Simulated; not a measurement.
# Cu3VTe4, r2SCAN: a self-consistent calculation at fixed positions

Program: an electronic-structure code (development build), plane waves with its own PAW datasets. The cell is a known structure type with other elements put in, then strained and with its atoms displaced. It was generated, and needn't be a real material.

## Input

Lengths are in Å, energies in eV and positions fractional. Keys for the starting density, mixing and convergence are left out.

```yaml
crystal:
  lattice:
    - [6.040639, 0.003129, 0.002287]
    - [0.003129, 6.075928, 0.002789]
    - [0.002287, 0.002789, 6.04626]
  atoms:
    - { symbol: Cu, position: [0.491085, 0.990072, 0.981799], spin: 1.0 }
    - { symbol: Cu, position: [0.985408, 0.527075, 0.992459], spin: 1.0 }
    - { symbol: Cu, position: [0.026648, 0.998501, 0.466426], spin: 1.0 }
    - { symbol: V, position: [0.006626, 0.002389, 0.992323], spin: 2.0 }
    - { symbol: Te, position: [0.206926, 0.234471, 0.279535] }
    - { symbol: Te, position: [0.215192, 0.78267, 0.776348] }
    - { symbol: Te, position: [0.769971, 0.751471, 0.28978] }
    - { symbol: Te, position: [0.774255, 0.229823, 0.806127] }
kpoints:
  mp_grid: { grid: [3, 3, 3], shift: [0.5, 0.0, 0.5] }
magnetization:
  spin_polarized: true
scf:
  occupations: { method: cold, width: 0.0279 }
hamiltonian:
  pseudopotentials: { kind: paw }
  xc: r2scan
basis:
  ecutwfc: 500
```

## Result

- Free energy: -50789.4081 eV per cell, -6348.6760 eV per atom (its zero depends on the PAW datasets)
- Energy extrapolated to zero smearing: -50789.4081 eV per cell
- Valence electrons: 134
- k-points at the start of the run: 14
- Spin: collinear, with every site's spin moment under 0.01 μB

Electrons near each atom are the smooth valence density's integral over a sphere (radii in Å: Cu 1.40, V 1.40, Te 1.40). The spheres may overlap, only waves up to 11 Å⁻¹ are summed, and the values aren't ionic charges.

| Atom | Electrons |
|---|---|
| Cu 1 | 18.49 |
| Cu 2 | 18.60 |
| Cu 3 | 19.07 |
| V 4 | 12.69 |
| Te 5 | 14.41 |
| Te 6 | 14.49 |
| Te 7 | 14.18 |
| Te 8 | 14.39 |

Long-wave Fourier components of the smooth valence density, as the integral over the cell of the density times exp(-iG·r), in electrons:

| h k l | d, Å | Re | Im |
|---|---|---|---|
| 0 1 0 | 6.076 | 35.3 | 3.96 |
| 0 0 1 | 6.046 | 30.3 | -0.79 |
| 1 0 0 | 6.041 | 39.1 | -2.21 |
| 0 1 1 | 4.288 | -5.89 | 1.31 |
| 1 1 0 | 4.286 | -5.43 | -6.70 |
| 0 1 -1 | 4.284 | -4.40 | -0.16 |
| 1 -1 0 | 4.282 | -4.72 | -8.31 |
| 1 0 1 | 4.275 | -5.50 | -0.13 |
| 1 0 -1 | 4.272 | -5.63 | 8.55 |
| 1 1 1 | 3.499 | -29.3 | 36.5 |
| 1 1 -1 | 3.495 | -24.1 | -33.5 |
| 1 -1 -1 | 3.494 | -47.4 | 43.5 |
| 1 -1 1 | 3.494 | -43.9 | -45.9 |
| 0 2 0 | 3.038 | 14.7 | -3.35 |

This state isn't known to be the ground state.
